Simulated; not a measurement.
# Ag2La2Sb3, r2SCAN: a self-consistent calculation at fixed positions

Program: an electronic-structure code (development build), plane waves with its own PAW datasets. The cell is a crystal's, with a point defect. It was generated, and needn't be a real material.

## Input

Lengths are in Å, energies in eV and positions fractional. Keys for the starting density, mixing and convergence are left out.

```yaml
crystal:
  lattice:
    - [4.385839, -0.106232, 0.038701]
    - [-0.106232, 4.455403, -0.157757]
    - [0.095771, -0.390394, 11.008005]
  atoms:
    - { symbol: Ag, position: [0.746584, 0.185721, 0.98787] }
    - { symbol: Ag, position: [0.272283, 0.723735, 0.020616] }
    - { symbol: La, position: [0.241509, 0.317776, 0.774192] }
    - { symbol: La, position: [0.751311, 0.728406, 0.242987] }
    - { symbol: Sb, position: [0.269413, 0.283801, 0.308956] }
    - { symbol: Sb, position: [0.730844, 0.700961, 0.684956] }
    - { symbol: Sb, position: [0.746302, 0.305609, 0.483958] }
kpoints:
  mp_grid: { grid: [4, 4, 2], shift: [0.5, 0.5, 0.0] }
magnetization:
  spin_polarized: false
scf:
  occupations: { method: fermi_dirac }
  lower_state_search: "off"
hamiltonian:
  pseudopotentials: { kind: paw }
  xc: r2scan
basis:
  ecutwfc: 500
```

## Result

- Free energy: -47236.4358 eV per cell, -6748.0623 eV per atom (its zero depends on the PAW datasets)
- Energy extrapolated to zero smearing: -47236.3762 eV per cell
- Valence electrons: 105
- k-points at the start of the run: 16
- Spin: not polarised

Electrons near each atom are the smooth valence density's integral over a sphere (radii in Å: Ag 1.40, La 1.40, Sb 1.40). The spheres may overlap, only waves up to 11 Å⁻¹ are summed, and the values aren't ionic charges.

| Atom | Electrons |
|---|---|
| Ag 1 | 17.97 |
| Ag 2 | 17.99 |
| La 3 | 8.20 |
| La 4 | 8.22 |
| Sb 5 | 13.25 |
| Sb 6 | 13.28 |
| Sb 7 | 13.14 |

Long-wave Fourier components of the smooth valence density, as its integral over the cell times exp(-iG·r), in electrons:

| h k l | d, Å | Re | Im |
|---|---|---|---|
| 0 0 1 | 10.986 | 13.4 | -2.73 |
| 0 0 2 | 5.493 | 11.9 | 1.71 |
| 0 1 0 | 4.443 | -9.95 | -9.34 |
| 1 0 0 | 4.382 | -5.16 | 11.6 |
| 0 1 -1 | 4.223 | 15.4 | 11.9 |
| 1 0 1 | 4.091 | -11.5 | -11.1 |
| 1 0 -1 | 4.049 | 9.33 | -12.2 |
| 0 1 1 | 4.022 | 2.34 | 8.73 |
| 0 0 3 | 3.662 | 33.5 | -3.68 |
| 0 1 -2 | 3.580 | -16.6 | -9.49 |
| 1 0 2 | 3.451 | 7.07 | 11.0 |
| 1 0 -2 | 3.401 | -8.80 | 9.75 |
| 0 1 2 | 3.342 | 28.0 | -7.23 |
| 1 -1 0 | 3.196 | -6.87 | 5.92 |

This state isn't known to be the ground state.
